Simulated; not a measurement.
# Ir5Ce, a composed functional: a self-consistent calculation at fixed positions

Program: an electronic-structure code (development build), plane waves with its own PAW datasets. The cell matches entry 1524079 of the Crystallography Open Database, at 0.984 times its volume per atom.

## Input

Lengths are in Å, energies in eV and positions fractional. Keys for the starting density, mixing and convergence are left out.

```yaml
crystal:
  lattice:
    - [5.253479, 0.0, 0.0]
    - [-2.62674, 4.54965, 0.0]
    - [0.0, 0.0, 4.30463]
  atoms:
    - { symbol: Ir, position: [0.3333, 0.6667, 0.0] }
    - { symbol: Ir, position: [0.6666, 0.3333, 0.0] }
    - { symbol: Ce, position: [0.0, 0.0, 0.0] }
    - { symbol: Ir, position: [0.5, 0.0, 0.5] }
    - { symbol: Ir, position: [0.5, 0.5, 0.5] }
    - { symbol: Ir, position: [0.0, 0.5, 0.5] }
kpoints:
  mp_grid: { grid: [2, 2, 3], shift: [0, 0, 0] }
magnetization:
  spin_polarized: false
scf:
  occupations: { method: fermi_dirac }
hamiltonian:
  pseudopotentials: { kind: paw }
  xc:
    exchange: pbe
    correlation: pbe
    exx: { coeff: 0.428, omega: 0.195 }
basis:
  ecutwfc: 420
```

## Result

The hybrid ran on the mesh above. Its free energy and density were then corrected to a 4×4×4 mesh, by adding the change that a PBE run showed between the two meshes.

- Free energy: -66274.3458 eV per cell, -11045.7243 eV per atom (its zero depends on the PAW datasets)
- Valence electrons: 97
- k-points at the start of the run: 6
- Spin: not polarised

Electrons near each atom are the smooth valence density's integral over a sphere (radii in Å: Ir 1.40, Ce 1.40). The spheres may overlap, only waves up to 11 Å⁻¹ are summed, and the values aren't ionic charges.

| Atom | Electrons |
|---|---|
| Ir 1 | 16.26 |
| Ir 2 | 16.26 |
| Ce 3 | 9.11 |
| Ir 4 | 16.27 |
| Ir 5 | 16.28 |
| Ir 6 | 16.28 |

Long-wave Fourier components of the smooth valence density, as its integral over the cell times exp(-iG·r), in electrons:

| h k l | d, Å | Re | Im |
|---|---|---|---|
| 0 1 0 | 4.550 | -19.1 | 0.00 |
| 1 0 0 | 4.550 | -19.1 | 0.00 |
| 1 -1 0 | 4.550 | -19.1 | 0.00 |
| 0 0 1 | 4.305 | -5.69 | 0.00 |
| 0 1 1 | 3.127 | 4.61 | 0.00 |
| 0 1 -1 | 3.127 | 4.61 | 0.00 |
| 1 0 1 | 3.127 | 4.61 | 0.00 |
| 1 0 -1 | 3.127 | 4.61 | 0.00 |
| 1 -1 1 | 3.127 | 4.61 | 0.00 |
| 1 -1 -1 | 3.127 | 4.61 | 0.00 |
| 1 1 0 | 2.627 | 11.5 | 0.01 |
| 1 -2 0 | 2.627 | 11.5 | 0.01 |
| 2 -1 0 | 2.627 | 11.5 | 0.01 |
| 0 2 0 | 2.275 | 16.0 | 0.00 |

This state isn't known to be the ground state.
